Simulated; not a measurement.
# Ru4Hf4, a composed functional: a self-consistent calculation at fixed positions

Program: an electronic-structure code (development build), plane waves with its own PAW datasets. The cell is strained, with displaced atoms. It was generated, and needn't be a real material.

## Input

Lengths are in Å, energies in eV and positions fractional. Keys for the starting density, mixing and convergence are left out.

```yaml
crystal:
  lattice:
    - [3.309997, 3.292765, -3.365626]
    - [-3.341065, 3.302475, 3.344268]
    - [3.292832, -0.026213, 3.322248]
  atoms:
    - { symbol: Ru, position: [0.253808, 0.249169, 0.545577] }
    - { symbol: Ru, position: [0.764039, 0.746396, 0.472227] }
    - { symbol: Ru, position: [0.488428, 0.971427, 0.995941] }
    - { symbol: Ru, position: [0.987638, 0.431169, 0.97988] }
    - { symbol: Hf, position: [0.993065, 0.00081, 0.993354] }
    - { symbol: Hf, position: [0.537527, 0.517969, 0.012662] }
    - { symbol: Hf, position: [0.778596, 0.249524, 0.484517] }
    - { symbol: Hf, position: [0.272675, 0.733193, 0.490234] }
kpoints:
  mp_grid: { grid: [4, 4, 4], shift: [0.0, 0.0, 0.5] }
magnetization:
  spin_polarized: false
scf:
  occupations: { method: fermi_dirac }
  lower_state_search: "off"
hamiltonian:
  pseudopotentials: { kind: paw }
  xc:
    exchange: { pbe: { weight: 1.0, kappa: 0.811, mu: 0.2758 } }
    correlation: lda
basis:
  ecutwfc: 420
```

## Result

- Free energy: -87400.5071 eV per cell, -10925.0634 eV per atom (its zero depends on the PAW datasets)
- Energy extrapolated to zero smearing: -87400.4387 eV per cell
- Valence electrons: 168
- k-points at the start of the run: 32
- Spin: not polarised

Electrons near each atom are the smooth valence density's integral over a sphere (radii in Å: Ru 1.40, Hf 1.40). The spheres may overlap, only waves up to 11 Å⁻¹ are summed, and the values aren't ionic charges.

| Atom | Electrons |
|---|---|
| Ru 1 | 15.23 |
| Ru 2 | 15.31 |
| Ru 3 | 15.23 |
| Ru 4 | 15.37 |
| Hf 5 | 24.18 |
| Hf 6 | 24.09 |
| Hf 7 | 24.12 |
| Hf 8 | 24.02 |

Long-wave Fourier components of the smooth valence density, as its integral over the cell times exp(-iG·r), in electrons:

| h k l | d, Å | Re | Im |
|---|---|---|---|
| 0 1 0 | 5.413 | -1.36 | -1.01 |
| 1 0 0 | 5.402 | 2.31 | 6.14 |
| 1 -1 0 | 4.724 | 1.66 | 11.8 |
| 0 0 1 | 4.677 | 0.69 | -0.86 |
| 1 0 -1 | 3.561 | -6.97 | 2.29 |
| 0 1 -1 | 3.546 | -1.87 | -2.31 |
| 0 1 1 | 3.532 | 8.41 | 0.68 |
| 1 0 1 | 3.511 | 5.06 | 8.24 |
| 1 -1 -1 | 3.338 | 32.1 | -4.82 |
| 1 -1 1 | 3.309 | 31.6 | -1.17 |
| 1 1 0 | 3.297 | 31.9 | -16.6 |
| 1 -2 0 | 2.844 | -0.60 | -3.56 |
| 2 -1 0 | 2.839 | 3.13 | 9.31 |
| 1 1 -1 | 2.709 | 0.44 | -3.51 |

This state isn't known to be the ground state.
